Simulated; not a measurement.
# LiBC4N4Si2Co2Dy, PBEsol: a self-consistent calculation at fixed positions

Program: an electronic-structure code (development build), plane waves with its own PAW datasets. The cell is a stack of two films. It was generated, and needn't be a real material.

## Input

Lengths are in Å, energies in eV and positions fractional. Keys for the starting density, mixing and convergence are left out.

```yaml
crystal:
  lattice:
    - [5.661257, -0.097628, 0.034973]
    - [-0.097213, 5.663447, 0.002318]
    - [0.050533, 0.003364, 8.126977]
  atoms:
    - { symbol: Li, position: [0.107365, 0.475334, 0.281911] }
    - { symbol: B, position: [0.60002, 0.96612, 0.619422] }
    - { symbol: C, position: [0.77265, 0.813573, 0.056414] }
    - { symbol: C, position: [0.429011, 0.132948, 0.059479] }
    - { symbol: C, position: [0.773066, 0.141486, 0.501037] }
    - { symbol: C, position: [0.434619, 0.807756, 0.504987] }
    - { symbol: "N", position: [0.886885, 0.694105, 0.139337] }
    - { symbol: "N", position: [0.321005, 0.25419, 0.136832] }
    - { symbol: "N", position: [0.896718, 0.279191, 0.41679] }
    - { symbol: "N", position: [0.314435, 0.698602, 0.425998] }
    - { symbol: Si, position: [0.833695, 0.939847, 0.74499] }
    - { symbol: Si, position: [0.47733, 0.937545, 0.910126] }
    - { symbol: Co, position: [0.153494, 0.196932, 0.825355] }
    - { symbol: Co, position: [0.141492, 0.689214, 0.828234] }
    - { symbol: Dy, position: [0.651907, 0.445859, 0.82731] }
kpoints:
  mp_grid: { grid: [3, 3, 3], shift: [0.5, 0.0, 0.5] }
magnetization:
  spin_polarized: false
scf:
  occupations: { method: fermi_dirac }
  lower_state_search: "off"
hamiltonian:
  pseudopotentials: { kind: paw }
  xc: pbesol
basis:
  ecutwfc: 420
```

## Result

- Free energy: -24768.7989 eV per cell, -1651.2533 eV per atom (its zero depends on the PAW datasets)
- Energy extrapolated to zero smearing: -24768.2400 eV per cell
- Valence electrons: 104
- k-points at the start of the run: 14
- Spin: not polarised

Electrons near each atom are the smooth valence density's integral over a sphere (radii in Å: Li 1.40, B 1.15, C 1.06, N 1.02, Si 1.40, Co 1.39, Dy 1.40). The spheres may overlap, only waves up to 11 Å⁻¹ are summed, and the values aren't ionic charges.

| Atom | Electrons |
|---|---|
| Li 1 | 3.20 |
| B 2 | 3.51 |
| C 3 | 4.55 |
| C 4 | 5.06 |
| C 5 | 4.43 |
| C 6 | 4.91 |
| N 7 | 5.24 |
| N 8 | 5.35 |
| N 9 | 5.11 |
| N 10 | 5.40 |
| Si 11 | 4.01 |
| Si 12 | 4.15 |
| Co 13 | 16.31 |
| Co 14 | 16.31 |
| Dy 15 | 17.85 |

Long-wave Fourier components of the smooth valence density, as its integral over the cell times exp(-iG·r), in electrons:

| h k l | d, Å | Re | Im |
|---|---|---|---|
| 0 0 1 | 8.127 | 21.1 | 35.0 |
| 0 1 0 | 5.661 | -8.74 | -2.94 |
| 1 0 0 | 5.658 | 5.65 | -7.74 |
| 1 0 1 | 4.671 | 7.20 | -2.12 |
| 0 1 1 | 4.647 | -3.11 | -7.74 |
| 0 1 -1 | 4.643 | -8.51 | 3.69 |
| 1 0 -1 | 4.617 | -2.24 | -8.87 |
| 1 -1 0 | 4.073 | -1.84 | -7.86 |
| 0 0 2 | 4.063 | -14.9 | 31.4 |
| 1 1 0 | 3.935 | 1.89 | -3.79 |
| 1 -1 1 | 3.653 | 24.4 | -18.0 |
| 1 -1 -1 | 3.629 | 5.42 | -23.9 |
| 1 1 1 | 3.555 | -3.00 | 17.5 |
| 1 1 -1 | 3.529 | -18.2 | -8.82 |

This state isn't known to be the ground state.
